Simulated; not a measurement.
# P4Cu2TbC2Li, PBE: a self-consistent calculation at fixed positions

Program: an electronic-structure code (development build), plane waves with its own PAW datasets. The cell is a stack of two films. It was generated, and needn't be a real material.

## Input

Lengths are in Å, energies in eV and positions fractional. Keys for the starting density, mixing and convergence are left out.

```yaml
crystal:
  lattice:
    - [4.699954, -0.073475, 0.037137]
    - [-0.048994, 3.20115, 0.031099]
    - [0.078168, 0.098167, 10.11937]
  atoms:
    - { symbol: P, position: [0.872535, 0.635621, 0.092837] }
    - { symbol: P, position: [0.86888, 0.623188, 0.387341] }
    - { symbol: P, position: [0.243123, 0.589962, 0.081419] }
    - { symbol: P, position: [0.259866, 0.610528, 0.35901] }
    - { symbol: Cu, position: [0.548822, 0.039037, 0.226891], spin: 1.0 }
    - { symbol: Cu, position: [0.550052, 0.156403, 0.528409], spin: -1.0 }
    - { symbol: Tb, position: [0.699949, 0.657185, 0.865798], spin: -6.0 }
    - { symbol: C, position: [0.249299, 0.159355, 0.908733] }
    - { symbol: C, position: [0.74912, 0.198731, 0.686283] }
    - { symbol: Li, position: [0.201119, 0.180753, 0.733499] }
kpoints:
  mp_grid: { grid: [4, 6, 2], shift: [0.5, 0.0, 0.5] }
magnetization:
  spin_polarized: true
scf:
  occupations: { method: fermi_dirac }
hamiltonian:
  pseudopotentials: { kind: paw }
  xc: pbe
basis:
  ecutwfc: 420
```

## Result

- Free energy: -26913.9755 eV per cell, -2691.3976 eV per atom (its zero depends on the PAW datasets)
- Energy extrapolated to zero smearing: -26913.8370 eV per cell
- Valence electrons: 88
- k-points at the start of the run: 24
- Spin: collinear
- Total spin moment of the cell: about -5.6 μB

Electrons near each atom are the smooth valence density's integral over a sphere (radii in Å: P 1.39, Cu 1.40, Tb 1.40, C 1.06, Li 1.40). The spheres may overlap, only waves up to 11 Å⁻¹ are summed, and the values aren't ionic charges. The spin moments are the program's own, from other spheres that don't overlap.

| Atom | Electrons | Spin moment, μB |
|---|---|---|
| P 1 | 5.34 | 0.00 |
| P 2 | 4.90 | 0.00 |
| P 3 | 5.19 | 0.00 |
| P 4 | 5.04 | 0.00 |
| Cu 5 | 18.64 | 0.00 |
| Cu 6 | 18.65 | 0.03 |
| Tb 7 | 16.97 | -5.86 |
| C 8 | 3.42 | 0.06 |
| C 9 | 3.52 | 0.16 |
| Li 10 | 3.36 | 0.00 |

Long-wave Fourier components of the smooth valence density, as its integral over the cell times exp(-iG·r), in electrons:

| h k l | d, Å | Re | Im |
|---|---|---|---|
| 0 0 1 | 10.117 | -0.72 | -4.42 |
| 0 0 2 | 5.059 | -2.44 | 5.27 |
| 1 0 0 | 4.698 | -31.4 | 20.6 |
| 1 0 1 | 4.287 | 4.04 | 8.29 |
| 1 0 -1 | 4.235 | 16.9 | -6.99 |
| 1 0 2 | 3.470 | -3.55 | 2.87 |
| 1 0 -2 | 3.415 | 5.95 | -7.38 |
| 0 0 3 | 3.372 | -24.3 | 21.2 |
| 0 1 0 | 3.200 | 13.0 | -6.92 |
| 0 1 1 | 3.068 | -10.6 | 5.87 |
| 0 1 -1 | 3.033 | -9.30 | 29.4 |
| 1 0 3 | 2.761 | 9.38 | -36.1 |
| 0 1 2 | 2.728 | -20.9 | -17.5 |
| 1 0 -3 | 2.719 | 30.7 | 10.2 |

This state isn't known to be the ground state. An open f shell has many self-consistent states, and a run often ends in a higher one.
